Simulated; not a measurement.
# Cs2F8As2, r2SCAN: a self-consistent calculation at fixed positions

Program: an electronic-structure code (development build), plane waves with its own PAW datasets. The cell is a known structure type with other elements put in, then strained and with its atoms displaced. It was generated, and needn't be a real material.

## Input

Lengths are in Å, energies in eV and positions fractional. Keys for the starting density, mixing and convergence are left out.

```yaml
crystal:
  lattice:
    - [-0.015842, 6.38435, 0.002601]
    - [6.34937, -0.015842, 0.009316]
    - [3.157833, 3.18176, -6.078802]
  atoms:
    - { symbol: Cs, position: [0.242816, 0.229974, 0.514952] }
    - { symbol: Cs, position: [0.729072, 0.770493, 0.484605] }
    - { symbol: F, position: [0.784082, 0.282522, 0.781965] }
    - { symbol: F, position: [0.281283, 0.45805, 0.786003] }
    - { symbol: F, position: [0.490161, 0.950893, 0.742178] }
    - { symbol: F, position: [0.977188, 0.823393, 0.769335] }
    - { symbol: F, position: [0.710668, 0.520772, 0.248989] }
    - { symbol: F, position: [0.221569, 0.6903, 0.26506] }
    - { symbol: F, position: [0.039098, 0.238528, 0.229854] }
    - { symbol: F, position: [0.537602, 0.051254, 0.213326] }
    - { symbol: As, position: [0.491582, 0.004337, 0.002475] }
    - { symbol: As, position: [0.004816, 0.512516, 0.012541] }
kpoints:
  mp_grid: { grid: [3, 3, 3], shift: [0.5, 0.0, 0.5] }
magnetization:
  spin_polarized: false
scf:
  occupations: { method: fermi_dirac }
  lower_state_search: "off"
hamiltonian:
  pseudopotentials: { kind: paw }
  xc: r2scan
basis:
  ecutwfc: 500
```

## Result

- Free energy: -27581.4269 eV per cell, -2298.4522 eV per atom (its zero depends on the PAW datasets)
- Energy extrapolated to zero smearing: -27581.4268 eV per cell
- Valence electrons: 104
- k-points at the start of the run: 14
- Spin: not polarised

Electrons near each atom are the smooth valence density's integral over a sphere (radii in Å: Cs 1.40, F 0.96, As 1.40). The spheres may overlap, only waves up to 11 Å⁻¹ are summed, and the values aren't ionic charges.

| Atom | Electrons |
|---|---|
| Cs 1 | 6.75 |
| Cs 2 | 6.73 |
| F 3 | 6.65 |
| F 4 | 6.67 |
| F 5 | 6.68 |
| F 6 | 6.68 |
| F 7 | 6.68 |
| F 8 | 6.65 |
| F 9 | 6.70 |
| F 10 | 6.71 |
| As 11 | 13.68 |
| As 12 | 13.75 |

Long-wave Fourier components of the smooth valence density, as its integral over the cell times exp(-iG·r), in electrons:

| h k l | d, Å | Re | Im |
|---|---|---|---|
| 0 0 1 | 6.085 | 17.6 | -1.20 |
| 1 0 0 | 5.655 | -0.90 | -0.83 |
| 1 0 1 | 5.652 | 1.28 | -0.58 |
| 0 1 0 | 5.636 | 0.87 | -1.23 |
| 0 1 1 | 5.622 | -1.68 | 2.70 |
| 1 -1 0 | 4.513 | -27.5 | 2.27 |
| 1 1 1 | 4.491 | -26.4 | 5.87 |
| 1 -1 1 | 3.627 | -31.1 | 1.70 |
| 1 -1 -1 | 3.622 | -29.0 | -4.02 |
| 1 1 0 | 3.618 | -28.7 | 1.80 |
| 1 1 2 | 3.609 | -34.5 | 7.75 |
| 1 0 -1 | 3.425 | 0.55 | 0.08 |
| 0 1 -1 | 3.423 | -0.42 | -6.38 |
| 1 0 2 | 3.422 | -0.43 | 0.49 |

This state isn't known to be the ground state.
